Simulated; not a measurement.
# O4HoClBi2, a composed functional: a self-consistent calculation at fixed positions

Program: an electronic-structure code (development build), plane waves with its own PAW datasets. The cell is a known structure type with other elements put in, then strained and with its atoms displaced. It was generated, and needn't be a real material.

## Input

Lengths are in Å, energies in eV and positions fractional. Keys for the starting density, mixing and convergence are left out.

```yaml
crystal:
  lattice:
    - [3.750296, 0.073612, 0.063433]
    - [0.073612, 3.929348, -0.008938]
    - [0.146417, -0.02063, 9.039844]
  atoms:
    - { symbol: O, position: [0.525474, 0.975053, 0.834747] }
    - { symbol: O, position: [0.983728, 0.548813, 0.845279] }
    - { symbol: O, position: [0.48514, 0.981666, 0.138921] }
    - { symbol: O, position: [0.984179, 0.48693, 0.159823] }
    - { symbol: Ho, position: [0.944294, 0.986087, 0.000394] }
    - { symbol: Cl, position: [0.068882, 0.951932, 0.509525] }
    - { symbol: Bi, position: [0.514473, 0.465626, 0.701174] }
    - { symbol: Bi, position: [0.46743, 0.439393, 0.284928] }
kpoints:
  mp_grid: { grid: [5, 5, 2], shift: [0.0, 0.0, 0.5] }
magnetization:
  spin_polarized: false
scf:
  occupations: { method: methfessel_paxton, width: 0.0178 }
  lower_state_search: "off"
hamiltonian:
  pseudopotentials: { kind: paw }
  xc: { exchange: rpw86, correlation: vwn5 }
basis:
  ecutwfc: 420
```

## Result

- Free energy: -40066.4045 eV per cell, -5008.3006 eV per atom (its zero depends on the PAW datasets)
- Energy extrapolated to zero smearing: -40066.4044 eV per cell
- Valence electrons: 82
- k-points at the start of the run: 25
- Spin: not polarised

Electrons near each atom are the smooth valence density's integral over a sphere (radii in Å: O 0.95, Ho 1.40, Cl 1.28, Bi 1.40). The spheres may overlap, only waves up to 11 Å⁻¹ are summed, and the values aren't ionic charges.

| Atom | Electrons |
|---|---|
| O 1 | 5.70 |
| O 2 | 5.70 |
| O 3 | 5.75 |
| O 4 | 5.74 |
| Ho 5 | 19.08 |
| Cl 6 | 6.27 |
| Bi 7 | 12.65 |
| Bi 8 | 12.72 |

Long-wave Fourier components of the smooth valence density, as the integral over the cell of the density times exp(-iG·r), in electrons:

| h k l | d, Å | Re | Im |
|---|---|---|---|
| 0 0 1 | 9.036 | 19.3 | 0.52 |
| 0 0 2 | 4.518 | -4.40 | -2.77 |
| 0 1 0 | 3.927 | 1.75 | -0.41 |
| 1 0 0 | 3.747 | -0.07 | 3.63 |
| 0 1 -1 | 3.609 | 19.3 | 2.03 |
| 0 1 1 | 3.594 | 12.6 | 3.47 |
| 1 0 1 | 3.502 | 11.2 | 7.42 |
| 1 0 -1 | 3.421 | 17.9 | 7.86 |
| 0 0 3 | 3.012 | 3.60 | 0.27 |
| 0 1 -2 | 2.972 | 31.3 | 5.01 |
| 0 1 2 | 2.956 | 28.5 | 5.67 |
| 1 0 2 | 2.932 | 27.9 | 4.72 |
| 1 0 -2 | 2.838 | 27.2 | 1.89 |
| 1 1 0 | 2.764 | 10.8 | 9.10 |

A later search on this cell and these settings reached a state 2.7 meV per atom lower, so the state above isn't the ground state. Spin polarisation was switched off, and a magnetic state may lie much lower.
